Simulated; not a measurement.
# Cu2La2SeSO2, PBE +U: a self-consistent calculation at fixed positions

Program: an electronic-structure code (development build), plane waves with its own PAW datasets. The cell is a crystal's, with a point defect. It was generated, and needn't be a real material.

## Input

Lengths are in Å, energies in eV and positions fractional. Keys for the starting density, mixing and convergence are left out.

```yaml
crystal:
  lattice:
    - [4.079768, -0.095135, -0.000894]
    - [-0.095135, 4.047216, -0.047566]
    - [-0.001934, -0.102888, 9.018731]
  atoms:
    - { symbol: Cu, position: [0.258472, 0.782506, 0.486232] }
    - { symbol: Cu, position: [0.76743, 0.201631, 0.504297] }
    - { symbol: La, position: [0.238432, 0.25846, 0.138647] }
    - { symbol: La, position: [0.712975, 0.747602, 0.860653] }
    - { symbol: Se, position: [0.226818, 0.288989, 0.673831] }
    - { symbol: S, position: [0.789296, 0.777333, 0.322493] }
    - { symbol: O, position: [0.240676, 0.69036, 0.011397] }
    - { symbol: O, position: [0.721969, 0.215625, 0.997546] }
kpoints:
  mp_grid: { grid: [5, 5, 2], shift: [0.5, 0.5, 0.0] }
magnetization:
  spin_polarized: true
scf:
  occupations: { method: fermi_dirac }
hamiltonian:
  pseudopotentials: { kind: paw }
  xc: pbe
  hubbard:
    projectors: all-electron-ortho-atomic
    sites: [{ species: Cu, l: d, u_eff: 3.89 }]
    double_counting: amf
basis:
  ecutwfc: 420
```

## Result

- Free energy: -33267.1128 eV per cell, -4158.3891 eV per atom (its zero depends on the PAW datasets)
- Energy extrapolated to zero smearing: -33267.1128 eV per cell
- Valence electrons: 94
- k-points at the start of the run: 26
- Spin: collinear, with every site's spin moment under 0.01 μB

Electrons near each atom are the smooth valence density's integral over a sphere (radii in Å: Cu 1.40, La 1.40, Se 1.40, S 1.32, O 0.95). The spheres may overlap, only waves up to 11 Å⁻¹ are summed, and the values aren't ionic charges.

| Atom | Electrons |
|---|---|
| Cu 1 | 18.41 |
| Cu 2 | 18.47 |
| La 3 | 8.36 |
| La 4 | 8.27 |
| Se 5 | 15.11 |
| S 6 | 5.33 |
| O 7 | 5.74 |
| O 8 | 5.71 |

Long-wave Fourier components of the smooth valence density, as its integral over the cell times exp(-iG·r), in electrons:

| h k l | d, Å | Re | Im |
|---|---|---|---|
| 0 0 1 | 9.017 | -22.0 | 7.17 |
| 0 0 2 | 4.508 | 31.3 | -6.21 |
| 1 0 0 | 4.076 | 2.17 | -9.20 |
| 0 1 0 | 4.043 | 4.52 | -8.41 |
| 0 1 -1 | 3.721 | -15.4 | 6.41 |
| 1 0 -1 | 3.716 | -6.68 | 4.35 |
| 1 0 1 | 3.713 | 0.17 | 3.53 |
| 0 1 1 | 3.658 | -0.25 | 0.25 |
| 0 1 -2 | 3.045 | 29.4 | 1.20 |
| 1 0 -2 | 3.026 | 15.5 | 7.04 |
| 1 0 2 | 3.022 | -17.3 | 2.46 |
| 0 0 3 | 3.006 | -13.2 | -4.30 |
| 0 1 2 | 2.976 | -13.0 | 7.54 |
| 1 -1 0 | 2.940 | -16.1 | 10.5 |

This state isn't known to be the ground state.
